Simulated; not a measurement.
# Ag3Tb3Ge3, r2SCAN: a self-consistent calculation at fixed positions

Program: an electronic-structure code (development build), plane waves with its own PAW datasets. The cell is strained, with displaced atoms. It was generated, and needn't be a real material.

## Input

Lengths are in Å, energies in eV and positions fractional. Keys for the starting density, mixing and convergence are left out.

```yaml
crystal:
  lattice:
    - [7.331697, 0.011862, 0.003484]
    - [-3.655576, 6.344274, -0.016196]
    - [0.002016, -0.00966, 4.24153]
  atoms:
    - { symbol: Ag, position: [0.00934, 0.998399, 0.980709] }
    - { symbol: Tb, position: [0.582851, 0.989955, 0.006288] }
    - { symbol: Tb, position: [0.414031, 0.421591, 0.986279] }
    - { symbol: Tb, position: [0.997632, 0.589358, 0.027767] }
    - { symbol: Ge, position: [0.25808, 0.006832, 0.499607] }
    - { symbol: Ge, position: [0.760044, 0.754559, 0.496015] }
    - { symbol: Ge, position: [0.991513, 0.236629, 0.486147] }
    - { symbol: Ag, position: [0.311324, 0.666474, 0.500861] }
    - { symbol: Ag, position: [0.677427, 0.353234, 0.518059] }
kpoints:
  mp_grid: { grid: [3, 3, 4], shift: [0.0, 0.5, 0.0] }
magnetization:
  spin_polarized: false
scf:
  occupations: { method: fermi_dirac }
  lower_state_search: standard
hamiltonian:
  pseudopotentials: { kind: paw }
  xc: r2scan
basis:
  ecutwfc: 500
```

## Result

- Free energy: -65578.1257 eV per cell, -7286.4584 eV per atom (its zero depends on the PAW datasets)
- Energy extrapolated to zero smearing: -65577.8793 eV per cell
- Valence electrons: 156
- k-points at the start of the run: 19
- Spin: not polarised

Electrons near each atom are the smooth valence density's integral over a sphere (radii in Å: Ag 1.40, Tb 1.40, Ge 1.40). The spheres may overlap, only waves up to 11 Å⁻¹ are summed, and the values aren't ionic charges.

| Atom | Electrons |
|---|---|
| Ag 1 | 18.19 |
| Tb 2 | 16.74 |
| Tb 3 | 16.74 |
| Tb 4 | 16.80 |
| Ge 5 | 12.90 |
| Ge 6 | 12.89 |
| Ge 7 | 12.85 |
| Ag 8 | 18.22 |
| Ag 9 | 18.21 |

Long-wave Fourier components of the smooth valence density, as its integral over the cell times exp(-iG·r), in electrons:

| h k l | d, Å | Re | Im |
|---|---|---|---|
| 1 0 0 | 6.359 | 3.95 | -0.87 |
| 0 1 0 | 6.350 | 0.21 | 2.89 |
| 1 -1 0 | 6.341 | 0.68 | -2.52 |
| 0 0 1 | 4.242 | -6.81 | 0.53 |
| 1 1 0 | 3.671 | 15.9 | 2.28 |
| 2 -1 0 | 3.666 | 16.3 | -2.53 |
| 1 -2 0 | 3.661 | 15.2 | 8.84 |
| 0 1 -1 | 3.534 | 6.09 | 0.01 |
| 1 0 -1 | 3.531 | 5.26 | 1.84 |
| 1 -1 1 | 3.530 | 10.7 | 5.69 |
| 1 0 1 | 3.526 | 5.04 | -3.65 |
| 1 -1 -1 | 3.520 | 8.01 | -2.47 |
| 0 1 1 | 3.520 | 10.7 | 1.99 |
| 2 0 0 | 3.179 | 9.36 | 1.16 |

This state isn't known to be the ground state.
